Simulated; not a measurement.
# P4Cu4Th2, a composed functional: a self-consistent calculation at fixed positions

Program: an electronic-structure code (development build), plane waves with its own PAW datasets. The cell is strained, with displaced atoms. It was generated, and needn't be a real material.

## Input

Lengths are in Å, energies in eV and positions fractional. Keys for the starting density, mixing and convergence are left out.

```yaml
crystal:
  lattice:
    - [6.136365, 3.531438, 0.038782]
    - [-2.053708, 3.545732, -0.012007]
    - [0.040784, 0.001279, 6.600994]
  atoms:
    - { symbol: P, position: [0.184946, 0.552162, 0.245847] }
    - { symbol: P, position: [0.586103, 0.012484, 0.215167] }
    - { symbol: P, position: [0.380445, 0.993574, 0.734441] }
    - { symbol: P, position: [0.893055, 0.51285, 0.750346] }
    - { symbol: Cu, position: [0.186542, 0.369776, 0.601826] }
    - { symbol: Cu, position: [0.663211, 0.921474, 0.642414] }
    - { symbol: Cu, position: [0.342693, 0.997969, 0.352803] }
    - { symbol: Cu, position: [0.788952, 0.479001, 0.376862] }
    - { symbol: Th, position: [0.025136, 0.032796, 0.005347] }
    - { symbol: Th, position: [0.467037, 0.523679, 0.00406] }
kpoints:
  mp_grid: { grid: [3, 5, 3], shift: [0.0, 0.5, 0.5] }
magnetization:
  spin_polarized: false
scf:
  occupations: { method: methfessel_paxton, width: 0.2869 }
  lower_state_search: "off"
hamiltonian:
  pseudopotentials: { kind: paw }
  xc: { exchange: slater, correlation: pbe }
basis:
  ecutwfc: 420
```

## Result

- Free energy: -54473.7663 eV per cell, -5447.3766 eV per atom (its zero depends on the PAW datasets)
- Energy extrapolated to zero smearing: -54473.7751 eV per cell
- Valence electrons: 120
- k-points at the start of the run: 23
- Spin: not polarised

Electrons near each atom are the smooth valence density's integral over a sphere (radii in Å: P 1.39, Cu 1.40, Th 1.40). The spheres may overlap, only waves up to 11 Å⁻¹ are summed, and the values aren't ionic charges.

| Atom | Electrons |
|---|---|
| P 1 | 4.87 |
| P 2 | 5.18 |
| P 3 | 4.94 |
| P 4 | 4.54 |
| Cu 5 | 18.67 |
| Cu 6 | 18.61 |
| Cu 7 | 19.19 |
| Cu 8 | 18.22 |
| Th 9 | 8.56 |
| Th 10 | 8.84 |

Long-wave Fourier components of the smooth valence density, as its integral over the cell times exp(-iG·r), in electrons:

| h k l | d, Å | Re | Im |
|---|---|---|---|
| 1 0 0 | 7.080 | -9.58 | -4.17 |
| 0 0 1 | 6.601 | -29.9 | -2.59 |
| 1 0 1 | 4.854 | -0.57 | 1.33 |
| 1 0 -1 | 4.802 | 5.57 | -5.31 |
| 0 1 0 | 4.098 | 3.34 | -5.34 |
| 1 -1 0 | 3.551 | -6.35 | 4.10 |
| 1 1 0 | 3.542 | -34.0 | -16.0 |
| 2 0 0 | 3.540 | -27.9 | -1.94 |
| 0 1 -1 | 3.490 | 1.64 | 2.85 |
| 0 1 1 | 3.472 | 1.77 | 8.20 |
| 0 0 2 | 3.300 | -1.97 | -1.65 |
| 1 -1 1 | 3.141 | -22.1 | 12.5 |
| 2 0 1 | 3.134 | 58.6 | 6.44 |
| 1 1 1 | 3.122 | 8.86 | -3.76 |

This state isn't known to be the ground state.
